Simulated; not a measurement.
# N8C4Pb4, r2SCAN: a self-consistent calculation at fixed positions

Program: an electronic-structure code (development build), plane waves with its own PAW datasets. The cell is disordered. It was generated, and needn't be a real material.

## Input

Lengths are in Å, energies in eV and positions fractional. Keys for the starting density, mixing and convergence are left out.

```yaml
crystal:
  lattice:
    - [5.945599, 0.825226, -0.569992]
    - [-2.225879, 5.651251, -0.041155]
    - [-0.202095, 0.732644, 7.137567]
  atoms:
    - { symbol: "N", position: [0.482631, 0.839919, 0.504707] }
    - { symbol: "N", position: [0.3754, 0.067307, 0.670543] }
    - { symbol: "N", position: [0.661554, 0.73998, 0.295232] }
    - { symbol: "N", position: [0.61628, 0.232664, 0.477744] }
    - { symbol: C, position: [0.180768, 0.649348, 0.640141] }
    - { symbol: C, position: [0.630044, 0.27064, 0.863714] }
    - { symbol: C, position: [0.246509, 0.402244, 0.98385] }
    - { symbol: C, position: [0.139023, 0.639143, 0.148851] }
    - { symbol: Pb, position: [0.987388, 0.192036, 0.696604] }
    - { symbol: Pb, position: [0.953331, 0.201595, 0.247574] }
    - { symbol: Pb, position: [0.569922, 0.761817, 0.877023] }
    - { symbol: Pb, position: [0.412928, 0.05675, 0.166645] }
    - { symbol: "N", position: [0.998947, 0.909609, 0.003366] }
    - { symbol: "N", position: [0.657255, 0.562648, 0.572599] }
    - { symbol: "N", position: [0.912284, 0.566732, 0.829727] }
    - { symbol: "N", position: [0.310155, 0.469819, 0.440981] }
kpoints:
  mp_grid: { grid: [3, 3, 3], shift: [0.0, 0.5, 0.5] }
magnetization:
  spin_polarized: false
scf:
  occupations: { method: fermi_dirac }
  lower_state_search: "off"
hamiltonian:
  pseudopotentials: { kind: paw }
  xc: r2scan
basis:
  ecutwfc: 500
```

## Result

- Free energy: -51717.7167 eV per cell, -3232.3573 eV per atom (its zero depends on the PAW datasets)
- Energy extrapolated to zero smearing: -51717.5538 eV per cell
- Valence electrons: 112
- k-points at the start of the run: 14
- Spin: not polarised

Electrons near each atom are the smooth valence density's integral over a sphere (radii in Å: N 1.02, C 1.06, Pb 1.40). The spheres may overlap, only waves up to 11 Å⁻¹ are summed, and the values aren't ionic charges.

| Atom | Electrons |
|---|---|
| N 1 | 4.26 |
| N 2 | 4.28 |
| N 3 | 4.21 |
| N 4 | 4.29 |
| C 5 | 2.99 |
| C 6 | 3.07 |
| C 7 | 3.14 |
| C 8 | 3.03 |
| Pb 9 | 11.84 |
| Pb 10 | 11.86 |
| Pb 11 | 11.84 |
| Pb 12 | 11.89 |
| N 13 | 4.38 |
| N 14 | 4.16 |
| N 15 | 4.27 |
| N 16 | 4.21 |

Long-wave Fourier components of the smooth valence density, as its integral over the cell times exp(-iG·r), in electrons:

| h k l | d, Å | Re | Im |
|---|---|---|---|
| 0 0 1 | 7.115 | 2.44 | 3.62 |
| 0 1 0 | 5.889 | 9.56 | -7.13 |
| 1 0 0 | 5.840 | -5.49 | 1.60 |
| 1 0 -1 | 4.722 | 8.41 | -2.58 |
| 0 1 1 | 4.716 | -0.10 | -0.49 |
| 1 -1 0 | 4.711 | -2.55 | 16.7 |
| 0 1 -1 | 4.377 | 11.6 | 14.6 |
| 1 0 1 | 4.332 | -1.32 | -0.12 |
| 1 -1 -1 | 4.190 | 2.98 | -7.05 |
| 1 1 0 | 3.747 | -7.27 | -18.4 |
| 1 -1 1 | 3.710 | 0.61 | -0.56 |
| 0 0 2 | 3.558 | -9.89 | -4.04 |
| 1 1 -1 | 3.326 | -12.3 | 1.18 |
| 1 1 1 | 3.304 | -0.77 | 3.62 |

This state isn't known to be the ground state.
